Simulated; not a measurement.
# Ba2PtS6W, a composed functional: a self-consistent calculation at fixed positions

Program: an electronic-structure code (development build), plane waves with its own PAW datasets. The cell is a known structure type with other elements put in, at an estimated volume. It was generated, and needn't be a real material.

## Input

Lengths are in Å, energies in eV and positions fractional. Keys for the starting density, mixing and convergence are left out.

```yaml
crystal:
  lattice:
    - [0.0, 4.71943386, 4.71943386]
    - [4.71943386, 0.0, 4.71943386]
    - [4.71943386, 4.71943386, 0.0]
  atoms:
    - { symbol: Ba, position: [0.25, 0.25, 0.25] }
    - { symbol: Ba, position: [0.75, 0.75, 0.75] }
    - { symbol: Pt, position: [0.0, 0.0, 0.0] }
    - { symbol: S, position: [0.7375, 0.2625, 0.2625] }
    - { symbol: S, position: [0.2625, 0.7375, 0.2625] }
    - { symbol: S, position: [0.2625, 0.7375, 0.7375] }
    - { symbol: S, position: [0.7375, 0.2625, 0.7375] }
    - { symbol: S, position: [0.2625, 0.2625, 0.7375] }
    - { symbol: S, position: [0.7375, 0.7375, 0.2625] }
    - { symbol: W, position: [0.5, 0.5, 0.5] }
kpoints:
  mp_grid: { grid: [4, 4, 4], shift: [0.0, 0.0, 0.0] }
magnetization:
  spin_polarized: false
scf:
  occupations: { method: fermi_dirac }
  lower_state_search: "off"
hamiltonian:
  pseudopotentials: { kind: paw }
  xc: { exchange: b88, correlation: none }
basis:
  ecutwfc: 420
```

## Result

- Free energy: -39848.0584 eV per cell, -3984.8058 eV per atom (its zero depends on the PAW datasets)
- Energy extrapolated to zero smearing: -39847.9696 eV per cell
- Valence electrons: 88
- k-points at the start of the run: 8
- Spin: not polarised

Electrons near each atom are the smooth valence density's integral over a sphere (radii in Å: Ba 1.40, Pt 1.40, S 1.32, W 1.40). The spheres may overlap, only waves up to 11 Å⁻¹ are summed, and the values aren't ionic charges.

| Atom | Electrons |
|---|---|
| Ba 1 | 7.34 |
| Ba 2 | 7.34 |
| Pt 3 | 16.97 |
| S 4 | 5.61 |
| S 5 | 5.61 |
| S 6 | 5.61 |
| S 7 | 5.61 |
| S 8 | 5.61 |
| S 9 | 5.61 |
| W 10 | 13.12 |

Long-wave Fourier components of the smooth valence density, as its integral over the cell times exp(-iG·r), in electrons:

| h k l | d, Å | Re | Im |
|---|---|---|---|
| 0 0 1 | 5.449 | 1.80 | 0.00 |
| 0 1 0 | 5.449 | 1.80 | 0.00 |
| 1 0 0 | 5.449 | 1.80 | 0.00 |
| 1 1 1 | 5.449 | 1.80 | 0.00 |
| 0 1 1 | 4.719 | 21.4 | 0.00 |
| 1 0 1 | 4.719 | 21.4 | 0.00 |
| 1 1 0 | 4.719 | 21.4 | 0.00 |
| 0 1 -1 | 3.337 | 21.8 | 0.00 |
| 1 0 -1 | 3.337 | 21.8 | 0.00 |
| 1 1 2 | 3.337 | 21.8 | 0.00 |
| 1 2 1 | 3.337 | 21.8 | 0.00 |
| 1 -1 0 | 3.337 | 21.8 | 0.00 |
| 2 1 1 | 3.337 | 21.8 | 0.00 |
| 0 1 2 | 2.846 | 3.89 | 0.00 |

This state isn't known to be the ground state.
